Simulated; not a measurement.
# O6Ni2MoAg, a composed functional: a self-consistent calculation at fixed positions

Program: an electronic-structure code (development build), plane waves with its own PAW datasets. The cell is disordered. It was generated, and needn't be a real material.

## Input

Lengths are in Å, energies in eV and positions fractional. Keys for the starting density, mixing and convergence are left out.

```yaml
crystal:
  lattice:
    - [5.033601, -0.556257, 0.612098]
    - [-0.048639, 5.170961, -0.847361]
    - [-0.710302, -0.196602, 4.059343]
  atoms:
    - { symbol: O, position: [0.775774, 0.414248, 0.956933] }
    - { symbol: O, position: [0.448309, 0.34759, 0.055849] }
    - { symbol: O, position: [0.487905, 0.647257, 0.725252] }
    - { symbol: O, position: [0.685433, 0.072632, 0.868189] }
    - { symbol: O, position: [0.937614, 0.206309, 0.180311] }
    - { symbol: O, position: [0.828474, 0.654214, 0.710007] }
    - { symbol: Ni, position: [0.088689, 0.615624, 0.317787] }
    - { symbol: Ni, position: [0.301045, 0.259427, 0.501804] }
    - { symbol: Mo, position: [0.649462, 0.857063, 0.310633] }
    - { symbol: Ag, position: [0.206678, 0.936255, 0.909548] }
kpoints:
  mp_grid: { grid: [4, 4, 5], shift: [0.0, 0.0, 0.0] }
magnetization:
  spin_polarized: false
scf:
  occupations: { method: tetrahedron }
  lower_state_search: "off"
hamiltonian:
  pseudopotentials: { kind: paw }
  xc: { exchange: slater, correlation: none }
basis:
  ecutwfc: 420
```

## Result

- Free energy: -26702.6187 eV per cell, -2670.2619 eV per atom (its zero depends on the PAW datasets)
- Valence electrons: 105
- k-points at the start of the run: 42
- Spin: not polarised

Electrons near each atom are the smooth valence density's integral over a sphere (radii in Å: O 0.95, Ni 1.38, Mo 1.40, Ag 1.40). The spheres may overlap, only waves up to 11 Å⁻¹ are summed, and the values aren't ionic charges.

| Atom | Electrons |
|---|---|
| O 1 | 5.39 |
| O 2 | 5.40 |
| O 3 | 5.46 |
| O 4 | 5.46 |
| O 5 | 5.46 |
| O 6 | 5.44 |
| Ni 7 | 17.54 |
| Ni 8 | 17.45 |
| Mo 9 | 12.17 |
| Ag 10 | 18.25 |

Long-wave Fourier components of the smooth valence density, as its integral over the cell times exp(-iG·r), in electrons:

| h k l | d, Å | Re | Im |
|---|---|---|---|
| 0 1 0 | 5.072 | 1.19 | 3.62 |
| 1 0 0 | 5.039 | 2.32 | -15.9 |
| 0 0 1 | 4.027 | 0.30 | -6.12 |
| 1 -1 0 | 3.875 | 1.68 | -10.7 |
| 0 1 -1 | 3.543 | 10.5 | -6.34 |
| 1 1 0 | 3.335 | -12.6 | 5.90 |
| 1 0 -1 | 3.270 | 1.98 | 18.8 |
| 1 0 1 | 3.034 | 1.00 | -1.64 |
| 1 -1 1 | 2.949 | 0.93 | -0.16 |
| 0 1 1 | 2.870 | 12.3 | 9.73 |
| 1 1 -1 | 2.849 | 10.4 | -26.5 |
| 1 -1 -1 | 2.658 | -22.9 | -18.4 |
| 0 2 0 | 2.536 | -7.38 | -2.08 |
| 2 0 0 | 2.519 | -14.3 | -7.90 |

This state isn't known to be the ground state.
